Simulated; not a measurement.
# Te4In4Br4, PBE: a self-consistent calculation at fixed positions

Program: an electronic-structure code (development build), plane waves with its own PAW datasets. The cell is strained, with displaced atoms. It was generated, and needn't be a real material.

## Input

Lengths are in Å, energies in eV and positions fractional. Keys for the starting density, mixing and convergence are left out.

```yaml
crystal:
  lattice:
    - [7.25628, 0.020885, 0.071655]
    - [0.02153, 7.528961, 0.014486]
    - [3.511086, 0.024032, 7.309813]
  atoms:
    - { symbol: Te, position: [0.768514, 0.156199, 0.441557] }
    - { symbol: Te, position: [0.7148, 0.648734, 0.067237] }
    - { symbol: Te, position: [0.250962, 0.871424, 0.545199] }
    - { symbol: Te, position: [0.266545, 0.356144, 0.953975] }
    - { symbol: In, position: [0.888632, 0.271166, 0.104388] }
    - { symbol: In, position: [0.667373, 0.809892, 0.379619] }
    - { symbol: In, position: [0.1309, 0.706452, 0.88695] }
    - { symbol: In, position: [0.378111, 0.193844, 0.648456] }
    - { symbol: Br, position: [0.770608, 0.088364, 0.895636] }
    - { symbol: Br, position: [0.710754, 0.569106, 0.596623] }
    - { symbol: Br, position: [0.219776, 0.888062, 0.081876] }
    - { symbol: Br, position: [0.277517, 0.371755, 0.394835] }
kpoints:
  mp_grid: { grid: [3, 3, 3], shift: [0.0, 0.5, 0.5] }
magnetization:
  spin_polarized: false
scf:
  occupations: { method: fermi_dirac }
  lower_state_search: "off"
hamiltonian:
  pseudopotentials: { kind: paw }
  xc: pbe
basis:
  ecutwfc: 420
```

## Result

- Free energy: -61448.7000 eV per cell, -5120.7250 eV per atom (its zero depends on the PAW datasets)
- Energy extrapolated to zero smearing: -61448.6999 eV per cell
- Valence electrons: 144
- k-points at the start of the run: 14
- Spin: not polarised

Electrons near each atom are the smooth valence density's integral over a sphere (radii in Å: Te 1.40, In 1.40, Br 1.40). The spheres may overlap, only waves up to 11 Å⁻¹ are summed, and the values aren't ionic charges.

| Atom | Electrons |
|---|---|
| Te 1 | 14.23 |
| Te 2 | 14.11 |
| Te 3 | 14.13 |
| Te 4 | 14.25 |
| In 5 | 11.54 |
| In 6 | 11.49 |
| In 7 | 11.53 |
| In 8 | 11.56 |
| Br 9 | 6.05 |
| Br 10 | 6.05 |
| Br 11 | 6.14 |
| Br 12 | 6.02 |

Long-wave Fourier components of the smooth valence density, as its integral over the cell times exp(-iG·r), in electrons:

| h k l | d, Å | Re | Im |
|---|---|---|---|
| 0 1 0 | 7.529 | 4.10 | -2.83 |
| 0 0 1 | 7.275 | 2.50 | -0.67 |
| 1 0 0 | 6.510 | -1.00 | 0.56 |
| 1 0 1 | 6.478 | 47.3 | -6.64 |
| 0 1 1 | 5.242 | -22.5 | 1.38 |
| 0 1 -1 | 5.222 | -26.6 | 0.63 |
| 1 1 0 | 4.933 | -2.32 | -0.85 |
| 1 1 1 | 4.927 | -21.4 | 2.57 |
| 1 -1 0 | 4.916 | 0.22 | 1.09 |
| 1 -1 1 | 4.894 | 29.7 | 0.87 |
| 1 0 -1 | 4.044 | -8.76 | -0.75 |
| 1 0 2 | 4.021 | 2.12 | 2.23 |
| 0 2 0 | 3.764 | -35.2 | 0.32 |
| 0 0 2 | 3.637 | 40.6 | 0.40 |

This state isn't known to be the ground state.
